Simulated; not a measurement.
# S6PtCoTe, r2SCAN: a self-consistent calculation at fixed positions

Program: an electronic-structure code (development build), plane waves with its own PAW datasets. The cell is a crystal's, with a point defect. It was generated, and needn't be a real material.

## Input

Lengths are in Å, energies in eV and positions fractional. Keys for the starting density, mixing and convergence are left out.

```yaml
crystal:
  lattice:
    - [6.463827, 0.024004, -0.001514]
    - [-3.211126, 5.563894, 0.023291]
    - [-0.01527, -3.693013, 5.978941]
  atoms:
    - { symbol: S, position: [0.230996, 0.87876, 0.771513] }
    - { symbol: S, position: [0.83763, 0.084872, 0.729208] }
    - { symbol: S, position: [0.660175, 0.534756, 0.777007] }
    - { symbol: S, position: [0.751637, 0.107097, 0.24998] }
    - { symbol: S, position: [0.157313, 0.880113, 0.229373] }
    - { symbol: S, position: [0.319068, 0.437505, 0.232561] }
    - { symbol: Pt, position: [0.996124, 0.043542, 0.003267] }
    - { symbol: Co, position: [0.475312, 0.002837, 0.49678] }
    - { symbol: Te, position: [0.127905, 0.300997, 0.544237] }
kpoints:
  mp_grid: { grid: [4, 4, 3], shift: [0.0, 0.0, 0.0] }
magnetization:
  spin_polarized: false
scf:
  occupations: { method: fermi_dirac }
  lower_state_search: "off"
hamiltonian:
  pseudopotentials: { kind: paw }
  xc: r2scan
basis:
  ecutwfc: 500
```

## Result

- Free energy: -30094.3055 eV per cell, -3343.8117 eV per atom (its zero depends on the PAW datasets)
- Energy extrapolated to zero smearing: -30094.1777 eV per cell
- Valence electrons: 87
- k-points at the start of the run: 26
- Spin: not polarised

Electrons near each atom are the smooth valence density's integral over a sphere (radii in Å: S 1.32, Pt 1.40, Co 1.39, Te 1.40). The spheres may overlap, only waves up to 11 Å⁻¹ are summed, and the values aren't ionic charges.

| Atom | Electrons |
|---|---|
| S 1 | 5.07 |
| S 2 | 5.30 |
| S 3 | 5.09 |
| S 4 | 5.25 |
| S 5 | 5.10 |
| S 6 | 5.43 |
| Pt 7 | 17.27 |
| Co 8 | 16.18 |
| Te 9 | 13.86 |

Long-wave Fourier components of the smooth valence density, as its integral over the cell times exp(-iG·r), in electrons:

| h k l | d, Å | Re | Im |
|---|---|---|---|
| 0 0 1 | 5.994 | -10.9 | 2.94 |
| 1 0 0 | 5.361 | 10.1 | -11.4 |
| 1 -1 0 | 5.331 | 5.76 | 12.9 |
| 0 1 -1 | 5.313 | 2.37 | 10.6 |
| 0 1 0 | 4.756 | 29.6 | -15.5 |
| 1 0 -1 | 4.752 | 23.8 | 7.66 |
| 1 -1 1 | 4.728 | 24.3 | -3.16 |
| 1 0 1 | 3.514 | 15.5 | 10.4 |
| 1 -1 -1 | 3.507 | 19.7 | -6.13 |
| 0 1 -2 | 3.486 | 24.6 | -12.7 |
| 1 1 -1 | 3.233 | 24.3 | 3.52 |
| 2 -1 0 | 3.232 | 24.2 | 10.8 |
| 1 -2 1 | 3.212 | 24.5 | 5.10 |
| 0 1 1 | 3.033 | 0.63 | 5.06 |

This state isn't known to be the ground state.
